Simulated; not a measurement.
# Cl4Br2, a composed functional: a self-consistent calculation at fixed positions

Program: an electronic-structure code (development build), plane waves with its own PAW datasets. The cell is a known structure type with other elements put in, at an estimated volume, with no exact symmetry. It was generated, and needn't be a real material.

## Input

Lengths are in Å, energies in eV and positions fractional. Keys for the starting density, mixing and convergence are left out.

```yaml
crystal:
  lattice:
    - [-0.07518542, -0.10362018, 5.88440973]
    - [5.92219027, 0.03611933, -0.07601899]
    - [3.03219989, 5.60429141, -3.07742116]
  atoms:
    - { symbol: Cl, position: [0.090444, 0.085983, 0.219276] }
    - { symbol: Cl, position: [0.865554, 0.904988, 0.759388] }
    - { symbol: Cl, position: [0.381254, 0.316177, 0.777467] }
    - { symbol: Cl, position: [0.635551, 0.691835, 0.240244] }
    - { symbol: Br, position: [0.223659, 0.991501, 0.998123] }
    - { symbol: Br, position: [0.747474, 0.012504, 0.993127] }
kpoints:
  mp_grid: { grid: [4, 4, 3], shift: [0.0, 0.5, 0.0] }
magnetization:
  spin_polarized: false
scf:
  occupations: { method: fermi_dirac }
  lower_state_search: "off"
hamiltonian:
  pseudopotentials: { kind: paw }
  xc:
    exchange: { pbe: { weight: 1.0, kappa: 0.697, mu: 0.1881 } }
    correlation: lyp
basis:
  ecutwfc: 420
```

## Result

- Free energy: -9812.0670 eV per cell, -1635.3445 eV per atom (its zero depends on the PAW datasets)
- Energy extrapolated to zero smearing: -9811.9402 eV per cell
- Valence electrons: 42
- k-points at the start of the run: 24
- Spin: not polarised

Electrons near each atom are the smooth valence density's integral over a sphere (radii in Å: Cl 1.28, Br 1.40). The spheres may overlap, only waves up to 11 Å⁻¹ are summed, and the values aren't ionic charges.

| Atom | Electrons |
|---|---|
| Cl 1 | 6.34 |
| Cl 2 | 6.25 |
| Cl 3 | 6.23 |
| Cl 4 | 6.21 |
| Br 5 | 6.39 |
| Br 6 | 6.54 |

Long-wave Fourier components of the smooth valence density, as its integral over the cell times exp(-iG·r), in electrons:

| h k l | d, Å | Re | Im |
|---|---|---|---|
| 0 0 1 | 5.532 | 13.1 | 0.34 |
| 1 0 -1 | 5.269 | 0.27 | 0.47 |
| 0 1 1 | 5.245 | 15.0 | -1.04 |
| 0 1 0 | 5.195 | 15.0 | 0.29 |
| 1 0 0 | 5.119 | 1.41 | 1.62 |
| 1 -1 -1 | 4.226 | 0.14 | -0.07 |
| 1 1 0 | 4.120 | 0.20 | 0.80 |
| 1 -1 -2 | 3.413 | -15.1 | -0.55 |
| 1 1 -1 | 3.331 | 15.5 | 0.58 |
| 1 -1 0 | 3.305 | 15.0 | 0.62 |
| 1 1 1 | 3.279 | -13.4 | -0.65 |
| 1 0 -2 | 3.175 | 0.20 | 0.08 |
| 0 1 2 | 3.146 | 3.28 | -1.49 |
| 0 1 -1 | 3.114 | 3.32 | -0.66 |

This state isn't known to be the ground state.
